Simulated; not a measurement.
# VF6Cs2Tl, HSE06: a self-consistent calculation at fixed positions

Program: an electronic-structure code (development build), plane waves with its own PAW datasets. The cell matches entry 1534151 of the Crystallography Open Database, at 1.002 times its volume per atom.

## Input

Lengths are in Å, energies in eV and positions fractional. Keys for the starting density, mixing and convergence are left out.

```yaml
crystal:
  lattice:
    - [0.0, 4.620374, 4.620374]
    - [4.620374, 0.0, 4.620374]
    - [4.620374, 4.620374, 0.0]
  atoms:
    - { symbol: V, position: [0.0, 0.0, 0.0] }
    - { symbol: F, position: [0.79, 0.21, 0.21] }
    - { symbol: F, position: [0.21, 0.79, 0.21] }
    - { symbol: F, position: [0.21, 0.79, 0.79] }
    - { symbol: F, position: [0.79, 0.21, 0.79] }
    - { symbol: F, position: [0.21, 0.21, 0.79] }
    - { symbol: F, position: [0.79, 0.79, 0.21] }
    - { symbol: Cs, position: [0.25, 0.25, 0.25] }
    - { symbol: Cs, position: [0.75, 0.75, 0.75] }
    - { symbol: Tl, position: [0.5, 0.5, 0.5] }
kpoints:
  mp_grid: { grid: [2, 2, 2], shift: [0, 0, 0] }
magnetization:
  spin_polarized: false
scf:
  occupations: { method: fermi_dirac, width: 0.0166 }
hamiltonian:
  pseudopotentials: { kind: paw }
  xc: hse06
basis:
  ecutwfc: 420
```

## Result

The hybrid ran on the mesh above. Its free energy and density were then corrected to a 4×4×4 mesh, by adding the change that a PBE run showed between the two meshes.

- Free energy: -30567.2326 eV per cell, -3056.7233 eV per atom (its zero depends on the PAW datasets)
- Valence electrons: 86
- k-points at the start of the run: 3
- Spin: not polarised

Electrons near each atom are the smooth valence density's integral over a sphere (radii in Å: V 1.40, F 0.96, Cs 1.40, Tl 1.40). The spheres may overlap, only waves up to 11 Å⁻¹ are summed, and the values aren't ionic charges.

| Atom | Electrons |
|---|---|
| V 1 | 12.93 |
| F 2 | 6.75 |
| F 3 | 6.75 |
| F 4 | 6.75 |
| F 5 | 6.75 |
| F 6 | 6.75 |
| F 7 | 6.75 |
| Cs 8 | 6.69 |
| Cs 9 | 6.69 |
| Tl 10 | 11.15 |

Long-wave Fourier components of the smooth valence density, as its integral over the cell times exp(-iG·r), in electrons:

| h k l | d, Å | Re | Im |
|---|---|---|---|
| 0 0 1 | 5.335 | 10.4 | 0.00 |
| 0 1 0 | 5.335 | 10.4 | 0.00 |
| 1 0 0 | 5.335 | 10.4 | 0.00 |
| 1 1 1 | 5.335 | 10.4 | 0.00 |
| 0 1 1 | 4.620 | 23.5 | 0.00 |
| 1 0 1 | 4.620 | 23.5 | 0.00 |
| 1 1 0 | 4.620 | 23.5 | 0.00 |
| 1 2 1 | 3.267 | 14.5 | 0.00 |
| 2 1 1 | 3.267 | 14.5 | 0.00 |
| 0 1 -1 | 3.267 | 14.5 | 0.00 |
| 1 0 -1 | 3.267 | 14.5 | 0.00 |
| 1 1 2 | 3.267 | 14.5 | 0.00 |
| 1 -1 0 | 3.267 | 14.5 | 0.00 |
| 0 1 2 | 2.786 | -0.69 | 0.00 |

This state isn't known to be the ground state.
